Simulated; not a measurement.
# Sn4Zn4Ba2, PBE: a self-consistent calculation at fixed positions

Program: an electronic-structure code (development build), plane waves with its own PAW datasets. The cell is strained, with displaced atoms. It was generated, and needn't be a real material.

## Input

Lengths are in Å, energies in eV and positions fractional. Keys for the starting density, mixing and convergence are left out.

```yaml
crystal:
  lattice:
    - [4.685745, -0.032687, 0.104793]
    - [-0.032687, 4.754954, -0.133507]
    - [0.253157, -0.322523, 11.211485]
  atoms:
    - { symbol: Sn, position: [0.024821, 0.57035, 0.883216] }
    - { symbol: Sn, position: [0.482494, 0.945736, 0.132774] }
    - { symbol: Zn, position: [0.0561, 0.476857, 0.602821] }
    - { symbol: Zn, position: [0.480355, 0.97413, 0.386767] }
    - { symbol: Ba, position: [0.999287, 0.521712, 0.241437] }
    - { symbol: Ba, position: [0.464853, 0.982373, 0.746578] }
    - { symbol: Sn, position: [0.028845, 0.959252, 0.493573] }
    - { symbol: Sn, position: [0.513934, 0.460369, 0.50596] }
    - { symbol: Zn, position: [0.040816, 0.984686, 0.991052] }
    - { symbol: Zn, position: [0.503433, 0.455053, 0.005629] }
kpoints:
  mp_grid: { grid: [4, 4, 2], shift: [0.0, 0.5, 0.5] }
magnetization:
  spin_polarized: false
scf:
  occupations: { method: fermi_dirac }
  lower_state_search: "off"
hamiltonian:
  pseudopotentials: { kind: paw }
  xc: pbe
basis:
  ecutwfc: 420
```

## Result

- Free energy: -49273.6900 eV per cell, -4927.3690 eV per atom (its zero depends on the PAW datasets)
- Energy extrapolated to zero smearing: -49273.6414 eV per cell
- Valence electrons: 124
- k-points at the start of the run: 16
- Spin: not polarised

Electrons near each atom are the smooth valence density's integral over a sphere (radii in Å: Sn 1.40, Zn 1.40, Ba 1.40). The spheres may overlap, only waves up to 11 Å⁻¹ are summed, and the values aren't ionic charges.

| Atom | Electrons |
|---|---|
| Sn 1 | 12.45 |
| Sn 2 | 12.35 |
| Zn 3 | 11.47 |
| Zn 4 | 11.46 |
| Ba 5 | 7.41 |
| Ba 6 | 7.39 |
| Sn 7 | 12.43 |
| Sn 8 | 12.43 |
| Zn 9 | 11.43 |
| Zn 10 | 11.22 |

Long-wave Fourier components of the smooth valence density, as its integral over the cell times exp(-iG·r), in electrons:

| h k l | d, Å | Re | Im |
|---|---|---|---|
| 0 0 1 | 11.190 | -2.35 | -1.33 |
| 0 0 2 | 5.595 | 35.1 | -0.27 |
| 0 1 0 | 4.749 | 0.72 | 8.33 |
| 1 0 0 | 4.682 | -0.92 | -12.4 |
| 0 1 -1 | 4.463 | -1.82 | 18.6 |
| 1 0 1 | 4.389 | 3.82 | 16.1 |
| 0 1 1 | 4.285 | 1.65 | -11.0 |
| 1 0 -1 | 4.253 | -1.87 | -15.3 |
| 0 0 3 | 3.730 | -6.02 | 3.31 |
| 0 1 -2 | 3.726 | 1.55 | -6.67 |
| 1 0 2 | 3.672 | 1.28 | 0.97 |
| 0 1 2 | 3.524 | -6.80 | 1.18 |
| 1 0 -2 | 3.515 | 3.39 | -6.87 |
| 1 -1 0 | 3.354 | -8.64 | -9.45 |

This state isn't known to be the ground state.
